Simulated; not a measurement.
# NC2GeOH9, r2SCAN: a self-consistent calculation at fixed positions

Program: an electronic-structure code (development build), plane waves with its own PAW datasets. The system is an isolated atom, molecule or cluster in a periodic box.

## Input

Lengths are in Å, energies in eV and positions fractional. Keys for the starting density, mixing and convergence are left out.

```yaml
crystal:
  lattice:
    - [14.724185, 0.0, 0.0]
    - [0.0, 14.86699, 0.0]
    - [0.0, 0.0, 15.758649]
  atoms:
    - { symbol: "N", position: [0.526939354, 0.575997703, 0.383535637] }
    - { symbol: C, position: [0.535215019, 0.480320243, 0.411008989] }
    - { symbol: Ge, position: [0.469849781, 0.458065316, 0.511696656] }
    - { symbol: O, position: [0.526573279, 0.381348069, 0.588652088] }
    - { symbol: C, position: [0.440616275, 0.562483444, 0.573086125] }
    - { symbol: H, position: [0.546790643, 0.618651931, 0.434280652] }
    - { symbol: H, position: [0.466762472, 0.587243503, 0.367957708] }
    - { symbol: H, position: [0.614953347, 0.468632558, 0.429482814] }
    - { symbol: H, position: [0.51964577, 0.443891329, 0.359770578] }
    - { symbol: H, position: [0.385046653, 0.415643065, 0.491401948] }
    - { symbol: H, position: [0.498333183, 0.383727529, 0.640229422] }
    - { symbol: H, position: [0.442481065, 0.552403617, 0.63891456] }
    - { symbol: H, position: [0.385232426, 0.598185952, 0.552530792] }
    - { symbol: H, position: [0.496275099, 0.617483106, 0.558941057] }
kpoints:
  mp_grid: { grid: [1, 1, 1], shift: [0.0, 0.0, 0.0] }
magnetization:
  spin_polarized: false
scf:
  occupations: { method: fixed }
  lower_state_search: "off"
hamiltonian:
  pseudopotentials: { kind: paw }
  xc: r2scan
basis:
  ecutwfc: 500
```

## Result

- Free energy: -5902.5545 eV per cell, -421.6110 eV per atom (its zero depends on the PAW datasets)
- Valence electrons: 42
- k-points at the start of the run: 1
- Spin: not polarised

Electrons near each atom are the smooth valence density's integral over a sphere (radii in Å: N 1.02, C 1.06, Ge 1.40, O 0.95, H 0.66). The spheres may overlap, only waves up to 11 Å⁻¹ are summed, and the values aren't ionic charges.

| Atom | Electrons |
|---|---|
| N 1 | 5.49 |
| C 2 | 4.55 |
| Ge 3 | 14.08 |
| O 4 | 5.91 |
| C 5 | 4.57 |
| H 6 | 0.89 |
| H 7 | 1.14 |
| H 8 | 0.74 |
| H 9 | 1.00 |
| H 10 | 0.78 |
| H 11 | 1.21 |
| H 12 | 0.92 |
| H 13 | 0.96 |
| H 14 | 0.78 |

Long-wave Fourier components of the smooth valence density, as its integral over the cell times exp(-iG·r), in electrons:

| h k l | d, Å | Re | Im |
|---|---|---|---|
| 0 0 1 | 15.759 | -36.5 | 0.35 |
| 0 1 0 | 14.867 | -36.9 | -3.40 |
| 1 0 0 | 14.724 | -39.5 | -2.03 |
| 0 1 1 | 10.814 | 35.3 | 3.87 |
| 0 1 -1 | 10.814 | 29.0 | 3.11 |
| 1 0 1 | 10.759 | 36.4 | 2.01 |
| 1 0 -1 | 10.759 | 32.2 | 2.60 |
| 1 1 0 | 10.462 | 35.3 | 5.36 |
| 1 -1 0 | 10.462 | 34.2 | -1.34 |
| 1 1 1 | 8.716 | -35.7 | -5.10 |
| 1 1 -1 | 8.716 | -25.5 | -6.19 |
| 1 -1 1 | 8.716 | -28.8 | -0.17 |
| 1 -1 -1 | 8.716 | -31.1 | 2.53 |
| 0 0 2 | 7.879 | 22.8 | -1.84 |

This state isn't known to be the ground state.
